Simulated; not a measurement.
# AlF6Cs2, r2SCAN: a self-consistent calculation at fixed positions

Program: an electronic-structure code (development build), plane waves with its own PAW datasets. The cell is a crystal's, with a point defect. It was generated, and needn't be a real material.

## Input

Lengths are in Å, energies in eV and positions fractional. Keys for the starting density, mixing and convergence are left out.

```yaml
crystal:
  lattice:
    - [6.295995, 0.254611, 0.044761]
    - [-2.927498, 5.474573, 0.064618]
    - [0.035213, 0.079029, 5.055314]
  atoms:
    - { symbol: Al, position: [0.008946, 0.979201, 0.010582] }
    - { symbol: F, position: [0.308573, 0.135954, 0.216839] }
    - { symbol: F, position: [0.84986, 0.15122, 0.218662] }
    - { symbol: F, position: [0.839954, 0.662057, 0.207841] }
    - { symbol: F, position: [0.137453, 0.294746, 0.794261] }
    - { symbol: F, position: [0.172108, 0.854877, 0.812029] }
    - { symbol: F, position: [0.684877, 0.826221, 0.790422] }
    - { symbol: Cs, position: [0.307826, 0.663958, 0.28565] }
    - { symbol: Cs, position: [0.646621, 0.345446, 0.699384] }
kpoints:
  mp_grid: { grid: [3, 3, 4], shift: [0.5, 0.5, 0.5] }
magnetization:
  spin_polarized: false
scf:
  occupations: { method: methfessel_paxton, width: 0.0975 }
  lower_state_search: "off"
hamiltonian:
  pseudopotentials: { kind: paw }
  xc: r2scan
basis:
  ecutwfc: 500
```

## Result

- Free energy: -16778.9367 eV per cell, -1864.3263 eV per atom (its zero depends on the PAW datasets)
- Energy extrapolated to zero smearing: -16778.9320 eV per cell
- Valence electrons: 63
- k-points at the start of the run: 18
- Spin: not polarised

Electrons near each atom are the smooth valence density's integral over a sphere (radii in Å: Al 1.40, F 0.96, Cs 1.40). The spheres may overlap, only waves up to 11 Å⁻¹ are summed, and the values aren't ionic charges.

| Atom | Electrons |
|---|---|
| Al 1 | 2.48 |
| F 2 | 6.66 |
| F 3 | 6.62 |
| F 4 | 6.66 |
| F 5 | 6.63 |
| F 6 | 6.72 |
| F 7 | 6.60 |
| Cs 8 | 6.69 |
| Cs 9 | 6.68 |

Long-wave Fourier components of the smooth valence density, as its integral over the cell times exp(-iG·r), in electrons:

| h k l | d, Å | Re | Im |
|---|---|---|---|
| 1 0 0 | 5.671 | 5.32 | -1.02 |
| 0 1 0 | 5.587 | 4.74 | 0.41 |
| 1 -1 0 | 5.298 | 4.66 | -2.19 |
| 0 0 1 | 5.053 | 8.44 | -0.69 |
| 1 0 1 | 3.823 | 5.47 | -2.47 |
| 0 1 1 | 3.805 | 3.06 | 1.49 |
| 1 0 -1 | 3.724 | 3.40 | 0.39 |
| 0 1 -1 | 3.692 | 5.65 | 1.32 |
| 1 -1 -1 | 3.664 | 5.52 | -2.94 |
| 1 -1 1 | 3.649 | 1.28 | 1.75 |
| 1 1 0 | 3.321 | -3.14 | -4.08 |
| 2 -1 0 | 3.140 | -4.25 | 4.13 |
| 1 -2 0 | 3.097 | -4.24 | 1.26 |
| 2 0 0 | 2.835 | -17.8 | -0.96 |

This state isn't known to be the ground state.
